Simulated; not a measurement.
# Nb2, a composed functional: a self-consistent calculation at fixed positions

Program: an electronic-structure code (development build), plane waves with its own PAW datasets. The cell is a known structure type with other elements put in, at an estimated volume. It was generated, and needn't be a real material.

## Input

Lengths are in Å, energies in eV and positions fractional. Keys for the starting density, mixing and convergence are left out.

```yaml
crystal:
  lattice:
    - [2.876516, 0.0, 0.0]
    - [-1.438258, 2.491137, 0.0]
    - [0.0, 0.0, 4.500451]
  atoms:
    - { symbol: Nb, position: [0.33333, 0.66667, 0.25] }
    - { symbol: Nb, position: [0.66666, 0.33333, 0.75] }
kpoints:
  mp_grid: { grid: [4, 4, 2], shift: [0, 0, 0] }
magnetization:
  spin_polarized: false
scf:
  occupations: { method: fermi_dirac }
hamiltonian:
  pseudopotentials: { kind: paw }
  xc:
    exchange: pbe
    correlation: pbe
    exx: { coeff: 0.158, omega: 0.252 }
basis:
  ecutwfc: 420
```

## Result

The hybrid ran on the mesh above. Its free energy and density were then corrected to a 7×7×4 mesh, by adding the change that a PBE run showed between the two meshes.

- Free energy: -9105.8918 eV per cell, -4552.9459 eV per atom (its zero depends on the PAW datasets)
- Valence electrons: 26
- k-points at the start of the run: 8
- Spin: not polarised

Electrons near each atom are the smooth valence density's integral over a sphere (radii in Å: Nb 1.40). The spheres may overlap, only waves up to 11 Å⁻¹ are summed, and the values aren't ionic charges.

| Atom | Electrons |
|---|---|
| Nb 1 | 11.76 |
| Nb 2 | 11.76 |

Long-wave Fourier components of the smooth valence density, as its integral over the cell times exp(-iG·r), in electrons:

| h k l | d, Å | Re | Im |
|---|---|---|---|
| 0 1 0 | 2.491 | -5.40 | 0.00 |
| 1 0 0 | 2.491 | -5.40 | 0.00 |
| 1 -1 0 | 2.491 | -5.40 | 0.00 |
| 0 0 2 | 2.250 | -9.05 | 0.00 |
| 0 1 1 | 2.179 | 7.45 | 0.00 |
| 0 1 -1 | 2.179 | -7.45 | 0.00 |
| 1 0 1 | 2.179 | -7.45 | 0.00 |
| 1 0 -1 | 2.179 | 7.45 | 0.00 |
| 1 -1 1 | 2.179 | 7.45 | 0.00 |
| 1 -1 -1 | 2.179 | -7.45 | 0.00 |
| 1 0 2 | 1.670 | 2.52 | 0.00 |
| 1 0 -2 | 1.670 | 2.52 | 0.00 |
| 1 -1 2 | 1.670 | 2.52 | 0.00 |
| 1 -1 -2 | 1.670 | 2.52 | 0.00 |

This state isn't known to be the ground state.
